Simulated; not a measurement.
# Cr2Pt2, PBE: a self-consistent calculation at fixed positions

Program: an electronic-structure code (development build), plane waves with its own PAW datasets. The cell is a known structure type with other elements put in, at an estimated volume. It was generated, and needn't be a real material.

## Input

Lengths are in Å, energies in eV and positions fractional. Keys for the starting density, mixing and convergence are left out.

```yaml
crystal:
  lattice:
    - [3.69921, 0.0, 0.0]
    - [-0.034863, 3.699044, 0.0]
    - [-0.069726, -0.070392, 7.397754]
  atoms:
    - { symbol: Cr, position: [0.0, 0.0, 0.0], spin: 2.91, spin_axis: [0.2575, 0.76173, 0.59453] }
    - { symbol: Pt, position: [0.5, 0.5, 0.25] }
    - { symbol: Cr, position: [0.0, 0.0, 0.5], spin: 2.91, spin_axis: [0.44978, -0.1174, -0.88539] }
    - { symbol: Pt, position: [0.5, 0.5, 0.75] }
kpoints:
  mp_grid: { grid: [5, 5, 3], shift: [0.5, 0.5, 0.5] }
magnetization:
  noncollinear: true
  spin_orbit: false
scf:
  occupations: { method: methfessel_paxton, width: 0.1126 }
hamiltonian:
  pseudopotentials: { kind: paw }
  xc: pbe
basis:
  ecutwfc: 420
```

## Result

The moments were held by a constraint that the input above leaves out: spin_locking {"lock_directions": true}.

- Free energy: -31796.4964 eV per cell, -7949.1241 eV per atom (its zero depends on the PAW datasets)
- Energy extrapolated to zero smearing: -31796.4941 eV per cell
- Valence electrons: 64
- k-points at the start of the run: 24
- Spin: spinor wavefunctions
- Total spin moment of the cell: about (3.1, 2.8, -1.3) μB

Electrons near each atom are the smooth valence density's integral over a sphere (radii in Å: Cr 1.40, Pt 1.40). The spheres may overlap, only waves up to 11 Å⁻¹ are summed, and the values aren't ionic charges. The spin moments are the program's own, under a smooth weight round each atom that overlaps its neighbours', so an atom can show some of a neighbour's spin and they needn't add up to the total.

| Atom | Electrons | Spin moment (x, y, z), μB |
|---|---|---|
| Cr 1 | 12.56 | 0.90, 2.64, 2.06 |
| Pt 2 | 16.57 | 0.03, 0.03, -0.01 |
| Cr 3 | 12.56 | 1.56, -0.41, -3.07 |
| Pt 4 | 16.57 | 0.03, 0.03, -0.01 |

Long-wave Fourier components of the smooth valence density, as the integral over the cell of the density times exp(-iG·r), in electrons:

| h k l | d, Å | Re | Im |
|---|---|---|---|
| 1 0 0 | 3.699 | -4.68 | 0.00 |
| 0 1 0 | 3.699 | -4.68 | 0.00 |
| 0 0 2 | 3.699 | -4.67 | 0.00 |
| 1 0 -2 | 2.628 | 35.9 | 0.00 |
| 0 1 -2 | 2.628 | 35.9 | 0.00 |
| 1 -1 0 | 2.628 | 35.9 | 0.00 |
| 1 1 0 | 2.603 | 35.6 | 0.00 |
| 1 0 2 | 2.603 | 35.6 | 0.00 |
| 0 1 2 | 2.603 | 35.6 | 0.00 |
| 1 1 -2 | 2.142 | 0.11 | 0.00 |
| 1 -1 2 | 2.142 | 0.12 | 0.00 |
| 1 -1 -2 | 2.142 | 0.12 | 0.00 |
| 1 1 2 | 2.115 | 0.23 | 0.00 |
| 2 0 0 | 1.849 | 23.5 | 0.00 |
